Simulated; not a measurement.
# Ni2Br2, ωPBEh: a self-consistent calculation at fixed positions

Program: an electronic-structure code (development build), plane waves with its own PAW datasets. The cell is a known structure type with other elements put in, at an estimated volume. It was generated, and needn't be a real material.

## Input

Lengths are in Å, energies in eV and positions fractional. Keys for the starting density, mixing and convergence are left out.

```yaml
crystal:
  lattice:
    - [3.36965, 0.0, 0.0]
    - [-1.684825, 2.918209, 0.0]
    - [-1.684825, 0.972736, 9.000546]
  atoms:
    - { symbol: Ni, position: [0.2092, 0.7908, 0.6276], spin: 2.0 }
    - { symbol: Ni, position: [0.7908, 0.2092, 0.3724], spin: -2.0 }
    - { symbol: Br, position: [0.3917, 0.6083, 0.1751] }
    - { symbol: Br, position: [0.6083, 0.3917, 0.8249] }
kpoints:
  mp_grid: { grid: [6, 6, 2], shift: [0, 0, 0] }
magnetization:
  spin_polarized: true
scf:
  occupations: { method: fermi_dirac }
hamiltonian:
  pseudopotentials: { kind: paw }
  xc: wpbeh
basis:
  ecutwfc: 420
```

## Result

- Free energy: -17246.0714 eV per cell, -4311.5179 eV per atom (its zero depends on the PAW datasets)
- Energy extrapolated to zero smearing: -17246.0714 eV per cell
- Valence electrons: 50
- k-points at the start of the run: 26
- Spin: collinear
- Total spin moment of the cell: about 0.0 μB

Electrons near each atom are the smooth valence density's integral over a sphere (radii in Å: Ni 1.38, Br 1.40). The spheres may overlap, only waves up to 11 Å⁻¹ are summed, and the values aren't ionic charges. The spin moments are the program's own, from other spheres that don't overlap.

| Atom | Electrons | Spin moment, μB |
|---|---|---|
| Ni 1 | 16.87 | 1.58 |
| Ni 2 | 16.87 | -1.58 |
| Br 3 | 6.13 | -0.16 |
| Br 4 | 6.13 | 0.16 |

Long-wave Fourier components of the smooth valence density, as its integral over the cell times exp(-iG·r), in electrons:

| h k l | d, Å | Re | Im |
|---|---|---|---|
| 0 0 1 | 9.001 | -18.3 | 0.00 |
| 0 0 2 | 4.500 | -6.55 | 0.00 |
| 0 0 3 | 3.000 | 14.2 | 0.00 |
| 0 1 0 | 2.901 | 2.59 | 0.00 |
| 1 0 0 | 2.901 | 2.59 | 0.00 |
| 1 -1 -1 | 2.901 | 2.59 | 0.00 |
| 0 1 1 | 2.852 | -21.8 | 0.00 |
| 1 -1 0 | 2.852 | -21.8 | 0.00 |
| 1 0 -1 | 2.852 | -21.8 | 0.00 |
| 0 1 -1 | 2.679 | 9.11 | 0.00 |
| 1 0 1 | 2.679 | 9.11 | 0.00 |
| 1 -1 -2 | 2.679 | 9.11 | 0.00 |
| 0 1 2 | 2.567 | 27.6 | 0.00 |
| 1 0 -2 | 2.567 | 27.6 | 0.00 |

This state isn't known to be the ground state.
